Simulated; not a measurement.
# K3AsF6, a composed functional: a self-consistent calculation at fixed positions

Program: an electronic-structure code (development build), plane waves with its own PAW datasets. The cell is a known structure type with other elements put in, then strained and with its atoms displaced. It was generated, and needn't be a real material.

## Input

Lengths are in Å, energies in eV and positions fractional. Keys for the starting density, mixing and convergence are left out.

```yaml
crystal:
  lattice:
    - [0.00026, 4.333038, 4.347983]
    - [4.378834, 0.017054, 4.331189]
    - [4.406574, 4.343984, -0.010686]
  atoms:
    - { symbol: K, position: [0.25541, 0.283759, 0.240774] }
    - { symbol: K, position: [0.760032, 0.773649, 0.704575] }
    - { symbol: K, position: [0.962267, 0.02875, 0.974679] }
    - { symbol: As, position: [0.504157, 0.466433, 0.51567] }
    - { symbol: F, position: [0.720557, 0.266726, 0.262617] }
    - { symbol: F, position: [0.31535, 0.713212, 0.274243] }
    - { symbol: F, position: [0.259087, 0.767743, 0.676082] }
    - { symbol: F, position: [0.715409, 0.277326, 0.75659] }
    - { symbol: F, position: [0.297036, 0.249294, 0.729706] }
    - { symbol: F, position: [0.72778, 0.694532, 0.317937] }
kpoints:
  mp_grid: { grid: [4, 4, 4], shift: [0.0, 0.0, 0.0] }
magnetization:
  spin_polarized: false
scf:
  occupations: { method: tetrahedron }
  lower_state_search: "off"
hamiltonian:
  pseudopotentials: { kind: paw }
  xc: { exchange: r2scan, correlation: pbe }
basis:
  ecutwfc: 500
```

## Result

- Free energy: -14357.3765 eV per cell, -1435.7376 eV per atom (its zero depends on the PAW datasets)
- Valence electrons: 84
- k-points at the start of the run: 36
- Spin: not polarised

Electrons near each atom are the smooth valence density's integral over a sphere (radii in Å: K 1.40, As 1.40, F 0.96). The spheres may overlap, only waves up to 11 Å⁻¹ are summed, and the values aren't ionic charges.

| Atom | Electrons |
|---|---|
| K 1 | 7.79 |
| K 2 | 7.80 |
| K 3 | 8.17 |
| As 4 | 14.78 |
| F 5 | 6.77 |
| F 6 | 6.78 |
| F 7 | 6.75 |
| F 8 | 6.83 |
| F 9 | 6.81 |
| F 10 | 6.78 |

Long-wave Fourier components of the smooth valence density, as its integral over the cell times exp(-iG·r), in electrons:

| h k l | d, Å | Re | Im |
|---|---|---|---|
| 0 0 1 | 5.048 | -14.7 | 1.98 |
| 1 1 1 | 5.032 | -9.17 | 0.57 |
| 1 0 0 | 5.032 | -13.8 | 2.52 |
| 0 1 0 | 5.006 | -10.4 | -4.18 |
| 0 1 1 | 4.392 | 18.5 | -0.26 |
| 1 1 0 | 4.345 | 19.1 | 2.90 |
| 1 0 1 | 4.330 | 17.9 | 2.04 |
| 1 0 -1 | 3.099 | 15.9 | -0.49 |
| 1 1 2 | 3.094 | 15.4 | 0.04 |
| 1 2 1 | 3.079 | 14.0 | -2.59 |
| 1 -1 0 | 3.074 | 14.8 | -2.49 |
| 2 1 1 | 3.069 | 15.6 | 8.06 |
| 0 1 -1 | 3.065 | 14.0 | -10.0 |
| 0 1 2 | 2.651 | -0.13 | 2.64 |

This state isn't known to be the ground state.
